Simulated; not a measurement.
# Cu2Se2, PBEsol +U: a self-consistent calculation at fixed positions

Program: an electronic-structure code (development build), plane waves with its own PAW datasets. The cell is a known structure type with other elements put in, at an estimated volume. It was generated, and needn't be a real material.

## Input

Lengths are in Å, energies in eV and positions fractional. Keys for the starting density, mixing and convergence are left out.

```yaml
crystal:
  lattice:
    - [5.35852377, 2.67926188, 2.67926188]
    - [2.67926188, 5.35852377, 2.67926188]
    - [2.67926188, 2.67926188, 5.35852377]
  atoms:
    - { symbol: Cu, position: [0.0, 0.0, 0.0], spin: 1.0 }
    - { symbol: Cu, position: [0.5, 0.5, 0.5], spin: 1.0 }
    - { symbol: Se, position: [0.25, 0.25, 0.25] }
    - { symbol: Se, position: [0.75, 0.75, 0.75] }
kpoints:
  mp_grid: { grid: [6, 6, 6], shift: [0.0, 0.0, 0.0] }
magnetization:
  spin_polarized: true
scf:
  occupations: { method: fermi_dirac }
hamiltonian:
  pseudopotentials: { kind: paw }
  xc: pbesol
  hubbard:
    projectors: all-electron-ortho-atomic
    sites: [{ species: Cu, l: d, u_eff: 2.27 }]
basis:
  ecutwfc: 420
```

## Result

- Free energy: -24025.1151 eV per cell, -6006.2788 eV per atom (its zero depends on the PAW datasets)
- Energy extrapolated to zero smearing: -24025.0714 eV per cell
- Valence electrons: 70
- k-points at the start of the run: 32
- Spin: collinear, with every site's spin moment under 0.01 μB

Electrons near each atom are the smooth valence density's integral over a sphere (radii in Å: Cu 1.40, Se 1.40). The spheres may overlap, only waves up to 11 Å⁻¹ are summed, and the values aren't ionic charges.

| Atom | Electrons |
|---|---|
| Cu 1 | 18.38 |
| Cu 2 | 18.38 |
| Se 3 | 14.97 |
| Se 4 | 14.97 |

Long-wave Fourier components of the smooth valence density, as the integral over the cell of the density times exp(-iG·r), in electrons:

| h k l | d, Å | Re | Im |
|---|---|---|---|
| 0 1 1 | 3.094 | 7.39 | 0.00 |
| 1 0 1 | 3.094 | 7.39 | 0.00 |
| 1 1 0 | 3.094 | 7.39 | 0.00 |
| 2 2 2 | 3.094 | 7.37 | 0.00 |
| 1 2 1 | 2.679 | 47.5 | 0.00 |
| 2 1 1 | 2.679 | 47.5 | 0.00 |
| 1 1 2 | 2.679 | 47.5 | 0.00 |
| 1 -1 0 | 1.895 | 36.5 | 0.00 |
| 0 1 -1 | 1.895 | 36.5 | 0.00 |
| 1 0 -1 | 1.895 | 36.5 | 0.00 |
| 2 3 3 | 1.895 | 36.5 | 0.00 |
| 3 3 2 | 1.895 | 36.5 | 0.00 |
| 3 2 3 | 1.895 | 36.5 | 0.00 |
| 0 2 0 | 1.616 | 6.48 | 0.00 |

This state isn't known to be the ground state.
